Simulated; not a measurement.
# Bi3AsSe3, PBE: a self-consistent calculation at fixed positions

Program: an electronic-structure code (development build), plane waves with its own PAW datasets. The cell is a known structure type with other elements put in, at an estimated volume. It was generated, and needn't be a real material.

## Input

Lengths are in Å, energies in eV and positions fractional. Keys for the starting density, mixing and convergence are left out.

```yaml
crystal:
  lattice:
    - [6.206457, 0.0, 0.0]
    - [-1.697189, 5.969892, 0.0]
    - [-1.697189, -2.246939, 5.530905]
  atoms:
    - { symbol: Bi, position: [0.9957, 0.9957, 0.6088] }
    - { symbol: Bi, position: [0.6088, 0.9957, 0.9957] }
    - { symbol: Bi, position: [0.9957, 0.6088, 0.9957] }
    - { symbol: As, position: [0.4458, 0.4458, 0.4458] }
    - { symbol: Se, position: [0.431, 0.431, 0.067] }
    - { symbol: Se, position: [0.067, 0.431, 0.431] }
    - { symbol: Se, position: [0.431, 0.067, 0.431] }
kpoints:
  mp_grid: { grid: [3, 3, 3], shift: [0.0, 0.0, 0.0] }
magnetization:
  spin_polarized: false
scf:
  occupations: { method: fermi_dirac }
  lower_state_search: "off"
hamiltonian:
  pseudopotentials: { kind: paw }
  xc: pbe
basis:
  ecutwfc: 420
```

## Result

- Free energy: -58451.6457 eV per cell, -8350.2351 eV per atom (its zero depends on the PAW datasets)
- Energy extrapolated to zero smearing: -58451.5666 eV per cell
- Valence electrons: 108
- k-points at the start of the run: 6
- Spin: not polarised

Electrons near each atom are the smooth valence density's integral over a sphere (radii in Å: Bi 1.40, As 1.40, Se 1.40). The spheres may overlap, only waves up to 11 Å⁻¹ are summed, and the values aren't ionic charges.

| Atom | Electrons |
|---|---|
| Bi 1 | 12.62 |
| Bi 2 | 12.62 |
| Bi 3 | 12.62 |
| As 4 | 14.27 |
| Se 5 | 14.98 |
| Se 6 | 14.98 |
| Se 7 | 14.98 |

Long-wave Fourier components of the smooth valence density, as its integral over the cell times exp(-iG·r), in electrons:

| h k l | d, Å | Re | Im |
|---|---|---|---|
| 0 0 1 | 5.531 | -10.2 | -13.6 |
| 0 1 0 | 5.531 | -10.2 | -13.6 |
| 1 0 0 | 5.531 | -10.2 | -13.6 |
| 1 0 -1 | 4.952 | 2.43 | 0.00 |
| 0 1 -1 | 4.952 | 2.43 | 0.00 |
| 1 -1 0 | 4.952 | 2.43 | 0.00 |
| 1 -1 -1 | 3.689 | -6.61 | -3.56 |
| 1 1 -1 | 3.689 | -6.61 | 3.56 |
| 1 -1 1 | 3.689 | -6.61 | 3.56 |
| 0 1 1 | 3.334 | -12.5 | 26.3 |
| 1 0 1 | 3.334 | -12.5 | 26.3 |
| 1 1 0 | 3.334 | -12.5 | 26.3 |
| 0 1 -2 | 2.959 | -15.9 | -0.35 |
| 1 0 -2 | 2.959 | -15.9 | -0.35 |

This state isn't known to be the ground state.
